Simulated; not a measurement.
# Te4In4Br4, revPBE: a self-consistent calculation at fixed positions

Program: an electronic-structure code (development build), plane waves with its own PAW datasets. The cell is strained, with displaced atoms. It was generated, and needn't be a real material.

## Input

Lengths are in Å, energies in eV and positions fractional. Keys for the starting density, mixing and convergence are left out.

```yaml
crystal:
  lattice:
    - [7.380858, 0.024639, -0.054818]
    - [0.0254, 7.61625, -0.046426]
    - [3.442917, -0.03362, 7.411586]
  atoms:
    - { symbol: Te, position: [0.789844, 0.095947, 0.466551] }
    - { symbol: Te, position: [0.701884, 0.622541, 0.063521] }
    - { symbol: Te, position: [0.241052, 0.864658, 0.565578] }
    - { symbol: Te, position: [0.319876, 0.395214, 0.940829] }
    - { symbol: In, position: [0.853895, 0.306642, 0.114171] }
    - { symbol: In, position: [0.639359, 0.805555, 0.400303] }
    - { symbol: In, position: [0.156955, 0.722318, 0.900045] }
    - { symbol: In, position: [0.409542, 0.225775, 0.61334] }
    - { symbol: Br, position: [0.777223, 0.089955, 0.900573] }
    - { symbol: Br, position: [0.731019, 0.613268, 0.58358] }
    - { symbol: Br, position: [0.244978, 0.86242, 0.114005] }
    - { symbol: Br, position: [0.228593, 0.453299, 0.438926] }
kpoints:
  mp_grid: { grid: [3, 3, 3], shift: [0.0, 0.0, 0.0] }
magnetization:
  spin_polarized: false
scf:
  occupations: { method: fermi_dirac }
  lower_state_search: "off"
hamiltonian:
  pseudopotentials: { kind: paw }
  xc: revpbe
basis:
  ecutwfc: 420
```

## Result

- Free energy: -61516.0850 eV per cell, -5126.3404 eV per atom (its zero depends on the PAW datasets)
- Energy extrapolated to zero smearing: -61516.0834 eV per cell
- Valence electrons: 144
- k-points at the start of the run: 14
- Spin: not polarised

Electrons near each atom are the smooth valence density's integral over a sphere (radii in Å: Te 1.40, In 1.40, Br 1.40). The spheres may overlap, only waves up to 11 Å⁻¹ are summed, and the values aren't ionic charges.

| Atom | Electrons |
|---|---|
| Te 1 | 14.13 |
| Te 2 | 14.04 |
| Te 3 | 14.11 |
| Te 4 | 14.06 |
| In 5 | 11.30 |
| In 6 | 11.62 |
| In 7 | 11.49 |
| In 8 | 11.35 |
| Br 9 | 6.06 |
| Br 10 | 6.16 |
| Br 11 | 6.17 |
| Br 12 | 6.01 |

Long-wave Fourier components of the smooth valence density, as its integral over the cell times exp(-iG·r), in electrons:

| h k l | d, Å | Re | Im |
|---|---|---|---|
| 0 1 0 | 7.616 | -2.11 | 7.48 |
| 0 0 1 | 7.436 | -2.08 | 2.73 |
| 1 0 0 | 6.717 | -8.27 | 2.26 |
| 1 0 1 | 6.503 | 36.7 | -6.48 |
| 0 1 -1 | 5.353 | -33.9 | -2.54 |
| 0 1 1 | 5.289 | -27.8 | 0.77 |
| 1 1 0 | 5.066 | 10.1 | 5.28 |
| 1 -1 0 | 5.010 | -1.91 | 4.16 |
| 1 1 1 | 4.946 | -14.7 | 0.39 |
| 1 -1 1 | 4.945 | 18.9 | -4.89 |
| 1 0 -1 | 4.194 | -14.5 | 1.08 |
| 1 0 2 | 4.039 | -0.05 | 4.94 |
| 0 2 0 | 3.808 | -19.7 | 4.62 |
| 0 0 2 | 3.718 | 48.1 | -5.60 |

This state isn't known to be the ground state.
